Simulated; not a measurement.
# B2F6Li2Cd2, a composed functional: a self-consistent calculation at fixed positions

Program: an electronic-structure code (development build), plane waves with its own PAW datasets. The cell is a known structure type with other elements put in, at an estimated volume. It was generated, and needn't be a real material.

## Input

Lengths are in Å, energies in eV and positions fractional. Keys for the starting density, mixing and convergence are left out.

```yaml
crystal:
  lattice:
    - [2.04543, 4.152818, 2.70345]
    - [6.294487, 0.0, 0.0]
    - [-0.033983, 0.133555, -5.406901]
  atoms:
    - { symbol: B, position: [0.1958, 0.734, 0.9317] }
    - { symbol: B, position: [0.8042, 0.266, 0.0683] }
    - { symbol: F, position: [0.3716, 0.8183, 0.8583] }
    - { symbol: F, position: [0.6284, 0.1817, 0.1417] }
    - { symbol: F, position: [0.2702, 0.6993, 0.2222] }
    - { symbol: F, position: [0.7298, 0.3007, 0.7778] }
    - { symbol: Li, position: [0.434, 0.334, 0.367] }
    - { symbol: Li, position: [0.566, 0.666, 0.633] }
    - { symbol: Cd, position: [0.15638, 0.23398, 0.74216] }
    - { symbol: Cd, position: [0.84362, 0.76602, 0.25784] }
    - { symbol: F, position: [0.0426, 0.322, 0.287] }
    - { symbol: F, position: [0.9574, 0.678, 0.713] }
kpoints:
  mp_grid: { grid: [4, 3, 4], shift: [0.0, 0.0, 0.0] }
magnetization:
  spin_polarized: false
scf:
  occupations: { method: tetrahedron }
  lower_state_search: "off"
hamiltonian:
  pseudopotentials: { kind: paw }
  xc: { exchange: { slater: 0.76, b88: 0.24 }, correlation: lda }
basis:
  ecutwfc: 420
```

## Result

- Free energy: -21842.3115 eV per cell, -1820.1926 eV per atom (its zero depends on the PAW datasets)
- Valence electrons: 94
- k-points at the start of the run: 26
- Spin: not polarised

Electrons near each atom are the smooth valence density's integral over a sphere (radii in Å: B 1.15, F 0.96, Li 1.40, Cd 1.40). The spheres may overlap, only waves up to 11 Å⁻¹ are summed, and the values aren't ionic charges.

| Atom | Electrons |
|---|---|
| B 1 | 4.71 |
| B 2 | 4.71 |
| F 3 | 6.82 |
| F 4 | 6.82 |
| F 5 | 6.83 |
| F 6 | 6.83 |
| Li 7 | 3.22 |
| Li 8 | 3.22 |
| Cd 9 | 18.89 |
| Cd 10 | 18.89 |
| F 11 | 6.82 |
| F 12 | 6.82 |

Long-wave Fourier components of the smooth valence density, as its integral over the cell times exp(-iG·r), in electrons:

| h k l | d, Å | Re | Im |
|---|---|---|---|
| 0 1 0 | 5.672 | -3.71 | 0.00 |
| 0 0 1 | 4.604 | 6.13 | 0.00 |
| 1 0 -1 | 4.502 | -24.8 | 0.00 |
| 1 1 0 | 4.426 | -12.8 | 0.00 |
| 1 0 0 | 4.218 | 17.0 | 0.00 |
| 0 1 1 | 4.042 | 24.3 | 0.00 |
| 1 1 -1 | 4.041 | -14.3 | 0.00 |
| 0 1 -1 | 3.239 | -13.2 | 0.00 |
| 1 -1 -1 | 3.169 | -11.0 | 0.00 |
| 1 2 0 | 3.042 | -16.3 | 0.00 |
| 1 -1 0 | 2.845 | 2.85 | 0.00 |
| 0 2 0 | 2.836 | -50.7 | 0.00 |
| 1 1 1 | 2.720 | 28.0 | 0.00 |
| 1 2 -1 | 2.719 | 6.09 | 0.00 |

This state isn't known to be the ground state.
